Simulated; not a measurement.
# P8Ba6, LDA: a self-consistent calculation at fixed positions

Program: an electronic-structure code (development build), plane waves with its own PAW datasets. The cell is a slab in vacuum. It was generated, and needn't be a real material.

## Input

Lengths are in Å, energies in eV and positions fractional. Keys for the starting density, mixing and convergence are left out.

```yaml
crystal:
  lattice:
    - [9.632084, 0.0, 0.0]
    - [2.095516, -5.933362, 0.0]
    - [0.0, 0.0, 22.94955397]
  atoms:
    - { symbol: P, position: [0.852338, 0.72565, 0.52158486] }
    - { symbol: P, position: [0.143718, 0.09343, 0.64731701] }
    - { symbol: P, position: [0.355952, 0.239485, 0.47959414] }
    - { symbol: P, position: [0.654357, 0.570266, 0.35268299] }
    - { symbol: P, position: [0.005971, 0.861032, 0.36542296] }
    - { symbol: P, position: [0.998008, 0.891891, 0.4688849] }
    - { symbol: P, position: [0.50249, 0.381659, 0.63326322] }
    - { symbol: P, position: [0.489649, 0.371648, 0.53078158] }
    - { symbol: Ba, position: [0.161473, 0.56967, 0.58614425] }
    - { symbol: Ba, position: [0.834884, 0.21917, 0.58230644] }
    - { symbol: Ba, position: [0.662498, 0.04019, 0.41504567] }
    - { symbol: Ba, position: [0.327724, 0.733205, 0.42182437] }
    - { symbol: Ba, position: [0.997466, 0.386607, 0.41905335] }
    - { symbol: Ba, position: [0.499268, 0.877945, 0.58375351] }
kpoints:
  mp_grid: { grid: [2, 3, 1], shift: [0.5, 0.5, 0.0] }
magnetization:
  spin_polarized: false
scf:
  occupations: { method: fermi_dirac }
hamiltonian:
  pseudopotentials: { kind: paw }
  xc: lda
basis:
  ecutwfc: 420
efield:
  axis: 3
  dipole_correction: true
```

## Result

- Free energy: -40491.1168 eV per cell, -2892.2226 eV per atom (its zero depends on the PAW datasets)
- Energy extrapolated to zero smearing: -40490.8056 eV per cell
- Valence electrons: 100
- k-points at the start of the run: 3
- Spin: not polarised

Electrons near each atom are the smooth valence density's integral over a sphere (radii in Å: P 1.39, Ba 1.40). The spheres may overlap, only waves up to 11 Å⁻¹ are summed, and the values aren't ionic charges.

| Atom | Electrons |
|---|---|
| P 1 | 4.41 |
| P 2 | 4.05 |
| P 3 | 4.59 |
| P 4 | 4.03 |
| P 5 | 4.25 |
| P 6 | 4.47 |
| P 7 | 4.27 |
| P 8 | 4.66 |
| Ba 9 | 7.36 |
| Ba 10 | 7.36 |
| Ba 11 | 7.36 |
| Ba 12 | 7.36 |
| Ba 13 | 7.35 |
| Ba 14 | 7.34 |

Long-wave Fourier components of the smooth valence density, as its integral over the cell times exp(-iG·r), in electrons:

| h k l | d, Å | Re | Im |
|---|---|---|---|
| 0 0 1 | 22.950 | -82.7 | 0.43 |
| 0 0 2 | 11.475 | 41.7 | -0.55 |
| 1 0 0 | 9.082 | 0.61 | -0.14 |
| 1 0 1 | 8.445 | 5.00 | -3.00 |
| 1 0 -1 | 8.445 | -5.83 | 3.44 |
| 0 0 3 | 7.650 | -0.74 | 0.21 |
| 1 0 2 | 7.122 | -5.40 | 4.78 |
| 1 0 -2 | 7.122 | 5.41 | -5.57 |
| 1 1 0 | 5.958 | 5.46 | 6.35 |
| 0 1 0 | 5.933 | 0.11 | 1.07 |
| 1 0 3 | 5.851 | 0.16 | -4.55 |
| 1 0 -3 | 5.851 | 0.46 | 5.61 |
| 1 1 1 | 5.767 | -3.01 | -6.74 |
| 1 1 -1 | 5.767 | -3.29 | -8.00 |

This state isn't known to be the ground state.
